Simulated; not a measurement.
# F4Ru2Gd2, LDA with on-site exact exchange: a self-consistent calculation at fixed positions

Program: an electronic-structure code (development build), plane waves with its own PAW datasets. The cell is a known structure type with other elements put in, at an estimated volume. It was generated, and needn't be a real material.

## Input

Lengths are in Å, energies in eV and positions fractional. Keys for the starting density, mixing and convergence are left out.

```yaml
crystal:
  lattice:
    - [3.5849339, 0.0, 0.0]
    - [0.0, 3.5849339, 0.0]
    - [0.0, 0.0, 9.09641447]
  atoms:
    - { symbol: F, position: [0.25, 0.25, 0.6581] }
    - { symbol: F, position: [0.75, 0.75, 0.3419] }
    - { symbol: Ru, position: [0.75, 0.25, 0.5], spin: 2.0 }
    - { symbol: Ru, position: [0.25, 0.75, 0.5], spin: 2.0 }
    - { symbol: Gd, position: [0.25, 0.25, 0.23844], spin: 7.0 }
    - { symbol: Gd, position: [0.75, 0.75, 0.76156], spin: 7.0 }
    - { symbol: F, position: [0.75, 0.25, 0.0] }
    - { symbol: F, position: [0.25, 0.75, 0.0] }
kpoints:
  mp_grid: { grid: [5, 5, 2], shift: [0.5, 0.5, 0.0] }
magnetization:
  spin_polarized: true
scf:
  occupations: { method: fermi_dirac }
hamiltonian:
  pseudopotentials: { kind: paw }
  xc: lda
  hubbard:
    projectors: all-electron-ortho-atomic
    sites: [{ species: Gd, l: f, exx: { coeff: 0.25 } }]
basis:
  ecutwfc: 420
```

## Result

- Free energy: -32922.8829 eV per cell, -4115.3604 eV per atom (its zero depends on the PAW datasets)
- Energy extrapolated to zero smearing: -32922.8091 eV per cell
- Valence electrons: 96
- k-points at the start of the run: 12
- Spin: collinear
- Total spin moment of the cell: about 14.2 μB

Electrons near each atom are the smooth valence density's integral over a sphere (radii in Å: F 0.96, Ru 1.40, Gd 1.40). The spheres may overlap, only waves up to 11 Å⁻¹ are summed, and the values aren't ionic charges. The spin moments are the program's own, from other spheres that don't overlap.

| Atom | Electrons | Spin moment, μB |
|---|---|---|
| F 1 | 6.72 | 0.00 |
| F 2 | 6.72 | 0.00 |
| Ru 3 | 15.50 | -0.05 |
| Ru 4 | 15.50 | -0.05 |
| Gd 5 | 15.64 | 6.98 |
| Gd 6 | 15.64 | 6.98 |
| F 7 | 6.61 | -0.01 |
| F 8 | 6.61 | -0.01 |

Long-wave Fourier components of the smooth valence density, as its integral over the cell times exp(-iG·r), in electrons:

| h k l | d, Å | Re | Im |
|---|---|---|---|
| 0 0 1 | 9.096 | -21.4 | 0.00 |
| 0 0 2 | 4.548 | 6.50 | 0.00 |
| 0 1 1 | 3.335 | -13.2 | 0.00 |
| 0 1 -1 | 3.335 | 13.2 | 0.00 |
| 1 0 1 | 3.335 | -13.2 | 0.00 |
| 1 0 -1 | 3.335 | 13.2 | 0.00 |
| 0 0 3 | 3.032 | -1.73 | 0.00 |
| 0 1 2 | 2.816 | -12.1 | 0.00 |
| 0 1 -2 | 2.816 | 12.1 | 0.00 |
| 1 0 2 | 2.816 | -12.1 | 0.00 |
| 1 0 -2 | 2.816 | 12.1 | 0.00 |
| 1 1 0 | 2.535 | -1.38 | 0.00 |
| 1 -1 0 | 2.535 | 1.38 | 0.00 |
| 1 1 1 | 2.442 | -2.12 | 0.00 |

This state isn't known to be the ground state.
